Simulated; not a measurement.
# Si4N4O2, PBE: a self-consistent calculation at fixed positions

Program: an electronic-structure code (development build), plane waves with its own PAW datasets. The cell is a known structure type with other elements put in, at an estimated volume. It was generated, and needn't be a real material.

## Input

Lengths are in Å, energies in eV and positions fractional. Keys for the starting density, mixing and convergence are left out.

```yaml
crystal:
  lattice:
    - [4.553828, 2.806252, 0.0]
    - [4.553828, -2.806252, 0.0]
    - [0.0, 0.0, -4.989985]
  atoms:
    - { symbol: Si, position: [0.314, 0.028, 0.63] }
    - { symbol: Si, position: [0.686, 0.972, 0.13] }
    - { symbol: Si, position: [0.972, 0.686, 0.63] }
    - { symbol: Si, position: [0.028, 0.314, 0.13] }
    - { symbol: "N", position: [0.338, 0.052, 0.286] }
    - { symbol: "N", position: [0.662, 0.948, 0.786] }
    - { symbol: "N", position: [0.948, 0.662, 0.286] }
    - { symbol: "N", position: [0.052, 0.338, 0.786] }
    - { symbol: O, position: [0.276, 0.724, 0.77] }
    - { symbol: O, position: [0.724, 0.276, 0.27] }
kpoints:
  mp_grid: { grid: [4, 4, 4], shift: [0.0, 0.0, 0.5] }
magnetization:
  spin_polarized: false
scf:
  occupations: { method: fermi_dirac, width: 0.0127 }
  lower_state_search: "off"
hamiltonian:
  pseudopotentials: { kind: paw }
  xc: pbe
basis:
  ecutwfc: 420
```

## Result

- Free energy: -5222.0795 eV per cell, -522.2079 eV per atom (its zero depends on the PAW datasets)
- Energy extrapolated to zero smearing: -5222.0795 eV per cell
- Valence electrons: 48
- k-points at the start of the run: 14
- Spin: not polarised

Electrons near each atom are the smooth valence density's integral over a sphere (radii in Å: Si 1.40, N 1.02, O 0.95). The spheres may overlap, only waves up to 11 Å⁻¹ are summed, and the values aren't ionic charges.

| Atom | Electrons |
|---|---|
| Si 1 | 4.79 |
| Si 2 | 4.79 |
| Si 3 | 4.79 |
| Si 4 | 4.79 |
| N 5 | 5.17 |
| N 6 | 5.17 |
| N 7 | 5.17 |
| N 8 | 5.17 |
| O 9 | 5.65 |
| O 10 | 5.65 |

Long-wave Fourier components of the smooth valence density, as its integral over the cell times exp(-iG·r), in electrons:

| h k l | d, Å | Re | Im |
|---|---|---|---|
| 0 1 0 | 4.778 | 4.41 | 0.00 |
| 1 0 0 | 4.778 | 4.41 | 0.00 |
| 1 1 0 | 4.554 | -6.96 | 0.00 |
| 0 1 1 | 3.451 | -6.79 | -0.97 |
| 0 1 -1 | 3.451 | 6.79 | -0.97 |
| 1 0 1 | 3.451 | 6.79 | 0.97 |
| 1 0 -1 | 3.451 | -6.79 | 0.97 |
| 1 -1 0 | 2.806 | -11.7 | 0.00 |
| 1 2 0 | 2.670 | -9.77 | 0.00 |
| 2 1 0 | 2.670 | -9.77 | 0.00 |
| 0 0 2 | 2.495 | -18.5 | 5.32 |
| 1 -1 1 | 2.446 | -12.1 | 4.08 |
| 1 -1 -1 | 2.446 | 12.1 | 4.08 |
| 0 2 0 | 2.389 | -5.11 | 0.00 |

This state isn't known to be the ground state.
